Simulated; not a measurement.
# Ir4Tm2, PBE: a self-consistent calculation at fixed positions

Program: an electronic-structure code (development build), plane waves with its own PAW datasets. The cell is a known structure type with other elements put in, then strained and with its atoms displaced. It was generated, and needn't be a real material.

## Input

Lengths are in Å, energies in eV and positions fractional. Keys for the starting density, mixing and convergence are left out.

```yaml
crystal:
  lattice:
    - [-0.004997, 3.763042, 3.786777]
    - [3.779826, 0.001814, 3.779965]
    - [3.789873, 3.766277, -0.008233]
  atoms:
    - { symbol: Ir, position: [0.583573, 0.630396, 0.641907], spin: 1.0 }
    - { symbol: Ir, position: [0.140043, 0.621631, 0.625982], spin: -1.0 }
    - { symbol: Ir, position: [0.633981, 0.626703, 0.138311], spin: 1.0 }
    - { symbol: Ir, position: [0.634584, 0.07043, 0.644828], spin: -1.0 }
    - { symbol: Tm, position: [0.980949, 0.98805, 0.016311], spin: 2.0 }
    - { symbol: Tm, position: [0.231578, 0.258109, 0.253669], spin: -2.0 }
kpoints:
  mp_grid: { grid: [4, 4, 4], shift: [0.5, 0.0, 0.0] }
magnetization:
  spin_polarized: true
scf:
  occupations: { method: methfessel_paxton, width: 0.0191 }
hamiltonian:
  pseudopotentials: { kind: paw }
  xc: pbe
basis:
  ecutwfc: 420
```

## Result

- Free energy: -73567.7706 eV per cell, -12261.2951 eV per atom (its zero depends on the PAW datasets)
- Energy extrapolated to zero smearing: -73567.7708 eV per cell
- Valence electrons: 114
- k-points at the start of the run: 32
- Spin: collinear
- Total spin moment of the cell: about 0.0 μB

Electrons near each atom are the smooth valence density's integral over a sphere (radii in Å: Ir 1.40, Tm 1.40). The spheres may overlap, only waves up to 11 Å⁻¹ are summed, and the values aren't ionic charges. The spin moments are the program's own, from other spheres that don't overlap.

| Atom | Electrons | Spin moment, μB |
|---|---|---|
| Ir 1 | 16.26 | 0.00 |
| Ir 2 | 16.23 | 0.01 |
| Ir 3 | 16.19 | 0.01 |
| Ir 4 | 16.20 | 0.01 |
| Tm 5 | 20.93 | 1.46 |
| Tm 6 | 20.92 | -1.46 |

Long-wave Fourier components of the smooth valence density, as its integral over the cell times exp(-iG·r), in electrons:

| h k l | d, Å | Re | Im |
|---|---|---|---|
| 0 0 1 | 4.372 | 1.26 | -0.87 |
| 1 0 0 | 4.367 | 0.43 | -0.35 |
| 1 1 1 | 4.360 | -2.20 | 3.93 |
| 0 1 0 | 4.357 | 2.04 | 5.00 |
| 1 1 0 | 3.788 | -0.88 | 2.11 |
| 0 1 1 | 3.787 | -2.94 | 0.62 |
| 1 0 1 | 3.764 | 2.60 | -1.17 |
| 1 0 -1 | 2.683 | 28.1 | 9.54 |
| 1 2 1 | 2.673 | 29.9 | -4.65 |
| 1 1 2 | 2.671 | 29.3 | 1.60 |
| 0 1 -1 | 2.670 | 29.8 | -1.60 |
| 2 1 1 | 2.669 | 29.1 | 2.67 |
| 1 -1 0 | 2.668 | 29.2 | 9.71 |
| 0 1 2 | 2.286 | 26.6 | 18.6 |

A later search on this cell and these settings reached a state 1.9 meV per atom lower, so the state above isn't the ground state. An open f shell has many self-consistent states, and a run often ends in a higher one.
